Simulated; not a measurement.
# Y2Ge2K2S8, PBE: a self-consistent calculation at fixed positions

Program: an electronic-structure code (development build), plane waves with its own PAW datasets. The cell is strained, with displaced atoms. It was generated, and needn't be a real material.

## Input

Lengths are in Å, energies in eV and positions fractional. Keys for the starting density, mixing and convergence are left out.

```yaml
crystal:
  lattice:
    - [6.573601, 0.011382, -0.006721]
    - [0.011759, 6.795316, -0.007466]
    - [-2.740328, -0.013934, 8.356582]
  atoms:
    - { symbol: "Y", position: [0.226564, 0.474189, 0.579004] }
    - { symbol: "Y", position: [0.762278, 0.006284, 0.427372] }
    - { symbol: Ge, position: [0.771119, 0.506479, 0.681856] }
    - { symbol: Ge, position: [0.25768, 0.032857, 0.334206] }
    - { symbol: K, position: [0.240815, 0.461182, 0.05144] }
    - { symbol: K, position: [0.756958, 0.016625, 0.958286] }
    - { symbol: S, position: [0.54524, 0.506273, 0.879909] }
    - { symbol: S, position: [0.447215, 0.008874, 0.15205] }
    - { symbol: S, position: [0.01179, 0.772014, 0.694155] }
    - { symbol: S, position: [0.943176, 0.23157, 0.244602] }
    - { symbol: S, position: [0.974471, 0.257337, 0.668315] }
    - { symbol: S, position: [0.027333, 0.745038, 0.317822] }
    - { symbol: S, position: [0.563103, 0.585501, 0.438092] }
    - { symbol: S, position: [0.406105, 0.086267, 0.588066] }
kpoints:
  mp_grid: { grid: [3, 3, 2], shift: [0.0, 0.5, 0.0] }
magnetization:
  spin_polarized: false
scf:
  occupations: { method: fermi_dirac }
  lower_state_search: "off"
hamiltonian:
  pseudopotentials: { kind: paw }
  xc: pbe
basis:
  ecutwfc: 420
```

## Result

- Free energy: -26594.4300 eV per cell, -1899.6021 eV per atom (its zero depends on the PAW datasets)
- Energy extrapolated to zero smearing: -26594.4292 eV per cell
- Valence electrons: 116
- k-points at the start of the run: 10
- Spin: not polarised

Electrons near each atom are the smooth valence density's integral over a sphere (radii in Å: Y 1.40, Ge 1.40, K 1.40, S 1.32). The spheres may overlap, only waves up to 11 Å⁻¹ are summed, and the values aren't ionic charges.

| Atom | Electrons |
|---|---|
| Y 1 | 8.80 |
| Y 2 | 8.80 |
| Ge 3 | 13.12 |
| Ge 4 | 13.12 |
| K 5 | 7.82 |
| K 6 | 7.85 |
| S 7 | 5.18 |
| S 8 | 5.30 |
| S 9 | 5.29 |
| S 10 | 5.31 |
| S 11 | 5.52 |
| S 12 | 5.27 |
| S 13 | 5.32 |
| S 14 | 5.36 |

Long-wave Fourier components of the smooth valence density, as the integral over the cell of the density times exp(-iG·r), in electrons:

| h k l | d, Å | Re | Im |
|---|---|---|---|
| 0 0 1 | 8.354 | -22.8 | -0.06 |
| 0 1 0 | 6.795 | 0.87 | -6.55 |
| 1 0 0 | 6.244 | 5.04 | 0.27 |
| 1 0 -1 | 5.977 | 11.8 | -0.21 |
| 0 1 -1 | 5.277 | 0.02 | 26.4 |
| 0 1 1 | 5.266 | -2.60 | -29.3 |
| 1 1 0 | 4.604 | -5.04 | -0.61 |
| 1 -1 0 | 4.592 | 2.17 | -0.71 |
| 1 1 -1 | 4.497 | 4.23 | 8.31 |
| 1 -1 -1 | 4.479 | -4.00 | 10.3 |
| 1 0 1 | 4.387 | -21.5 | 3.56 |
| 0 0 2 | 4.177 | -2.29 | -3.48 |
| 1 0 -2 | 4.117 | -9.07 | 3.94 |
| 1 1 1 | 3.687 | 2.96 | 11.4 |

This state isn't known to be the ground state.
